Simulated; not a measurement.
# Ga4ErV2, PBE: a self-consistent calculation at fixed positions

Program: an electronic-structure code (development build), plane waves with its own PAW datasets. The cell is a slab in vacuum. It was generated, and needn't be a real material.

## Input

Lengths are in Å, energies in eV and positions fractional. Keys for the starting density, mixing and convergence are left out.

```yaml
crystal:
  lattice:
    - [5.258289, 0.0, 0.0]
    - [2.725131, 4.68473, 0.0]
    - [0.0, 0.0, 19.82476688]
  atoms:
    - { symbol: Ga, position: [0.105916, 0.971894, 0.47438206] }
    - { symbol: Ga, position: [0.896467, 0.431131, 0.56375152] }
    - { symbol: Ga, position: [0.607852, 0.004779, 0.42875662] }
    - { symbol: Ga, position: [0.290833, 0.632955, 0.57124338] }
    - { symbol: Er, position: [0.578096, 0.028535, 0.56005475] }
    - { symbol: V, position: [0.606835, 0.51889, 0.44833859] }
    - { symbol: V, position: [0.155853, 0.442013, 0.45520166] }
kpoints:
  mp_grid: { grid: [4, 4, 1], shift: [0.5, 0.5, 0.0] }
magnetization:
  spin_polarized: false
scf:
  occupations: { method: methfessel_paxton, width: 0.1542 }
  lower_state_search: "off"
hamiltonian:
  pseudopotentials: { kind: paw }
  xc: pbe
efield:
  axis: 3
  dipole_correction: true
  amplitude: -0.228
basis:
  ecutwfc: 420
```

## Result

- Free energy: -33039.9448 eV per cell, -4719.9921 eV per atom (its zero depends on the PAW datasets)
- Energy extrapolated to zero smearing: -33039.9378 eV per cell
- Valence electrons: 100
- k-points at the start of the run: 8
- Spin: not polarised

Electrons near each atom are the smooth valence density's integral over a sphere (radii in Å: Ga 1.40, Er 1.40, V 1.40). The spheres may overlap, only waves up to 11 Å⁻¹ are summed, and the values aren't ionic charges.

| Atom | Electrons |
|---|---|
| Ga 1 | 12.20 |
| Ga 2 | 12.07 |
| Ga 3 | 12.20 |
| Ga 4 | 12.06 |
| Er 5 | 20.15 |
| V 6 | 12.03 |
| V 7 | 12.16 |

Long-wave Fourier components of the smooth valence density, as its integral over the cell times exp(-iG·r), in electrons:

| h k l | d, Å | Re | Im |
|---|---|---|---|
| 0 0 1 | 19.825 | -92.4 | 3.33 |
| 0 0 2 | 9.912 | 71.7 | -5.31 |
| 0 0 3 | 6.608 | -43.0 | 5.12 |
| 0 0 4 | 4.956 | 12.8 | -2.64 |
| 0 1 0 | 4.685 | 1.70 | -0.58 |
| 1 1 0 | 4.625 | -9.30 | 7.08 |
| 0 1 1 | 4.559 | -2.77 | -0.38 |
| 0 1 -1 | 4.559 | -0.68 | 1.79 |
| 1 0 0 | 4.545 | -12.1 | 2.28 |
| 1 1 1 | 4.504 | 7.32 | -6.85 |
| 1 1 -1 | 4.504 | 9.03 | -5.26 |
| 1 0 1 | 4.430 | 10.8 | -1.90 |
| 1 0 -1 | 4.430 | 9.96 | -1.39 |
| 0 1 2 | 4.236 | 3.49 | 0.39 |

This state isn't known to be the ground state.
